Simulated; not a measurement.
# P2Li2Hf2, r2SCAN: a self-consistent calculation at fixed positions

Program: an electronic-structure code (development build), plane waves with its own PAW datasets. The cell is a known structure type with other elements put in, then strained and with its atoms displaced. It was generated, and needn't be a real material.

## Input

Lengths are in Å, energies in eV and positions fractional. Keys for the starting density, mixing and convergence are left out.

```yaml
crystal:
  lattice:
    - [3.912165, -0.017665, -0.033642]
    - [-0.017665, 4.034406, 0.007165]
    - [-0.053651, 0.011426, 6.29574]
  atoms:
    - { symbol: P, position: [0.308758, 0.197512, 0.200974] }
    - { symbol: P, position: [0.726225, 0.77932, 0.80603] }
    - { symbol: Li, position: [0.767332, 0.218528, 0.974023] }
    - { symbol: Li, position: [0.248369, 0.743707, 0.034198] }
    - { symbol: Hf, position: [0.266718, 0.203843, 0.686841] }
    - { symbol: Hf, position: [0.685517, 0.780622, 0.333719] }
kpoints:
  mp_grid: { grid: [5, 5, 3], shift: [0.0, 0.0, 0.0] }
magnetization:
  spin_polarized: false
scf:
  occupations: { method: fermi_dirac }
  lower_state_search: "off"
hamiltonian:
  pseudopotentials: { kind: paw }
  xc: r2scan
basis:
  ecutwfc: 500
```

## Result

- Free energy: -33396.9295 eV per cell, -5566.1549 eV per atom (its zero depends on the PAW datasets)
- Energy extrapolated to zero smearing: -33396.8908 eV per cell
- Valence electrons: 68
- k-points at the start of the run: 38
- Spin: not polarised

Electrons near each atom are the smooth valence density's integral over a sphere (radii in Å: P 1.39, Li 1.40, Hf 1.40). The spheres may overlap, only waves up to 11 Å⁻¹ are summed, and the values aren't ionic charges.

| Atom | Electrons |
|---|---|
| P 1 | 4.78 |
| P 2 | 4.70 |
| Li 3 | 3.73 |
| Li 4 | 3.67 |
| Hf 5 | 23.82 |
| Hf 6 | 23.91 |

Long-wave Fourier components of the smooth valence density, as its integral over the cell times exp(-iG·r), in electrons:

| h k l | d, Å | Re | Im |
|---|---|---|---|
| 0 0 1 | 6.295 | -13.0 | 1.15 |
| 0 1 0 | 4.034 | 11.7 | 0.64 |
| 1 0 0 | 3.912 | -11.3 | -1.38 |
| 0 1 1 | 3.402 | 25.8 | -0.56 |
| 0 1 -1 | 3.391 | -32.1 | -3.78 |
| 1 0 -1 | 3.348 | -22.5 | -6.36 |
| 1 0 1 | 3.297 | 31.0 | 3.75 |
| 0 0 2 | 3.147 | -20.8 | 2.73 |
| 1 -1 0 | 2.821 | 27.9 | 3.07 |
| 1 1 0 | 2.796 | -31.7 | -6.17 |
| 1 -1 -1 | 2.588 | -26.5 | -4.05 |
| 1 1 -1 | 2.565 | 16.3 | 3.97 |
| 1 -1 1 | 2.560 | -2.58 | 0.86 |
| 1 1 1 | 2.546 | 15.7 | 2.00 |

This state isn't known to be the ground state.
